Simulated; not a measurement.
# Se2F2Tb2, PBE: a self-consistent calculation at fixed positions

Program: an electronic-structure code (development build), plane waves with its own PAW datasets. The cell is a known structure type with other elements put in, then strained and with its atoms displaced. It was generated, and needn't be a real material.

## Input

Lengths are in Å, energies in eV and positions fractional. Keys for the starting density, mixing and convergence are left out.

```yaml
crystal:
  lattice:
    - [3.908859, -0.001483, 0.000769]
    - [-0.001483, 3.909275, 0.000371]
    - [0.001381, 0.000666, 7.019373]
  atoms:
    - { symbol: Se, position: [0.246543, 0.305332, 0.656334] }
    - { symbol: Se, position: [0.741875, 0.710528, 0.354163] }
    - { symbol: F, position: [0.75848, 0.224748, 0.996751] }
    - { symbol: F, position: [0.264659, 0.723169, 0.996014] }
    - { symbol: Tb, position: [0.243223, 0.269863, 0.233711], spin: 6, spin_axis: [1.0, 0.0, 0.0] }
    - { symbol: Tb, position: [0.755124, 0.763199, 0.791671], spin: 6, spin_axis: [-0.5, 0.86602, 0.0] }
kpoints:
  mp_grid: { grid: [5, 5, 3], shift: [0.5, 0.5, 0.0] }
magnetization:
  noncollinear: true
  spin_orbit: false
scf:
  occupations: { method: fermi_dirac }
hamiltonian:
  pseudopotentials: { kind: paw }
  xc: pbe
total_charge: -1
basis:
  ecutwfc: 420
```

## Result

- Free energy: -32440.0252 eV per cell, -5406.6709 eV per atom (its zero depends on the PAW datasets)
- Energy extrapolated to zero smearing: -32439.8636 eV per cell
- Valence electrons: 85
- k-points at the start of the run: 38
- Spin: spinor wavefunctions
- Total spin moment of the cell: about (3.2, 5.7, 0.0) μB

Electrons near each atom are the smooth valence density's integral over a sphere (radii in Å: Se 1.40, F 0.96, Tb 1.40). The spheres may overlap, only waves up to 11 Å⁻¹ are summed, and the values aren't ionic charges. The spin moments are the program's own, under a smooth weight round each atom that overlaps its neighbours', so an atom can show some of a neighbour's spin and they needn't add up to the total.

| Atom | Electrons | Spin moment (x, y, z), μB |
|---|---|---|
| Se 1 | 15.33 | 0.00, 0.00, 0.00 |
| Se 2 | 15.34 | 0.00, 0.00, 0.00 |
| F 3 | 6.75 | 0.00, 0.05, 0.00 |
| F 4 | 6.75 | 0.01, 0.04, 0.00 |
| Tb 5 | 16.92 | 5.28, 0.64, 0.00 |
| Tb 6 | 16.92 | -2.23, 4.85, 0.00 |

Long-wave Fourier components of the smooth valence density, as its integral over the cell times exp(-iG·r), in electrons:

| h k l | d, Å | Re | Im |
|---|---|---|---|
| 0 0 1 | 7.019 | 2.17 | 0.39 |
| 0 1 0 | 3.909 | -8.08 | 0.40 |
| 1 0 0 | 3.909 | 0.42 | 0.00 |
| 0 0 2 | 3.510 | -20.1 | 4.91 |
| 1 0 1 | 3.416 | -5.45 | 1.95 |
| 0 1 1 | 3.416 | -2.31 | 2.73 |
| 0 1 -1 | 3.415 | 10.5 | -0.35 |
| 1 0 -1 | 3.414 | 5.77 | 0.85 |
| 1 -1 0 | 2.765 | 31.2 | 6.55 |
| 1 1 0 | 2.763 | -30.9 | 3.37 |
| 1 0 2 | 2.612 | -26.8 | 1.79 |
| 0 1 2 | 2.612 | -22.7 | 3.65 |
| 0 1 -2 | 2.611 | 27.6 | 0.74 |
| 1 0 -2 | 2.611 | 25.1 | 3.05 |

This state isn't known to be the ground state. An open f shell has many self-consistent states, and a run often ends in a higher one.
